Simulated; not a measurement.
# Mn2Li2O8, a composed functional +U: a self-consistent calculation at fixed positions

Program: an electronic-structure code (development build), plane waves with its own PAW datasets. The cell matches entry 1513972 of the Crystallography Open Database, at 1.027 times its volume per atom.

## Input

Lengths are in Å, energies in eV and positions fractional. Keys for the starting density, mixing and convergence are left out.

```yaml
crystal:
  lattice:
    - [2.78193632, 4.23673138, 0.0]
    - [2.78193632, -4.23673138, 0.0]
    - [0.0, 0.0, -6.41660316]
  atoms:
    - { symbol: Mn, position: [0.3601, 0.6399, 0.75] }
    - { symbol: Mn, position: [0.6399, 0.3601, 0.25] }
    - { symbol: Li, position: [0.0, 0.0, 0.0] }
    - { symbol: Li, position: [0.0, 0.0, 0.5] }
    - { symbol: O, position: [0.2496, 0.7504, 0.956] }
    - { symbol: O, position: [0.7504, 0.2496, 0.456] }
    - { symbol: O, position: [0.7504, 0.2496, 0.044] }
    - { symbol: O, position: [0.2496, 0.7504, 0.544] }
    - { symbol: O, position: [0.2281, 0.2843, 0.75] }
    - { symbol: O, position: [0.7719, 0.7157, 0.25] }
    - { symbol: O, position: [0.2843, 0.2281, 0.25] }
    - { symbol: O, position: [0.7157, 0.7719, 0.75] }
kpoints:
  mp_grid: { grid: [4, 4, 3], shift: [0.5, 0.5, 0.0] }
magnetization:
  spin_polarized: true
scf:
  occupations: { method: fermi_dirac, width: 0.0177 }
hamiltonian:
  pseudopotentials: { kind: paw }
  xc:
    exchange: { pbe: { weight: 1.0, kappa: 0.545, mu: 0.245 } }
    correlation: { pbe: 1.0 }
  hubbard:
    projectors: all-electron-ortho-atomic
    sites: [{ species: Mn, l: d, u_eff: 1.93 }]
basis:
  ecutwfc: 420
```

## Result

- Free energy: -12748.5097 eV per cell, -1062.3758 eV per atom (its zero depends on the PAW datasets)
- Energy extrapolated to zero smearing: -12748.5097 eV per cell
- Valence electrons: 84
- k-points at the start of the run: 12
- Spin: collinear, with every site's spin moment under 0.01 μB

Electrons near each atom are the smooth valence density's integral over a sphere (radii in Å: Mn 1.40, Li 1.40, O 0.95). The spheres may overlap, only waves up to 11 Å⁻¹ are summed, and the values aren't ionic charges.

| Atom | Electrons |
|---|---|
| Mn 1 | 17.98 |
| Mn 2 | 17.98 |
| Li 3 | 2.99 |
| Li 4 | 2.99 |
| O 5 | 5.60 |
| O 6 | 5.60 |
| O 7 | 5.60 |
| O 8 | 5.60 |
| O 9 | 5.61 |
| O 10 | 5.61 |
| O 11 | 5.61 |
| O 12 | 5.61 |

Long-wave Fourier components of the smooth valence density, as its integral over the cell times exp(-iG·r), in electrons:

| h k l | d, Å | Re | Im |
|---|---|---|---|
| 0 1 0 | 4.651 | -12.0 | 0.00 |
| 1 0 0 | 4.651 | -12.0 | 0.00 |
| 1 -1 0 | 4.237 | -1.36 | 0.00 |
| 0 1 1 | 3.766 | -23.0 | 0.00 |
| 0 1 -1 | 3.766 | 23.0 | 0.00 |
| 1 0 1 | 3.766 | 23.0 | 0.00 |
| 1 0 -1 | 3.766 | -23.0 | 0.00 |
| 1 -1 1 | 3.536 | -28.3 | 0.00 |
| 1 -1 -1 | 3.536 | 28.3 | 0.00 |
| 0 0 2 | 3.208 | -20.1 | 0.00 |
| 1 1 0 | 2.782 | 22.7 | 0.00 |
| 0 1 2 | 2.641 | 16.0 | 0.00 |
| 0 1 -2 | 2.641 | 16.0 | 0.00 |
| 1 0 2 | 2.641 | 16.0 | 0.00 |

This state isn't known to be the ground state.
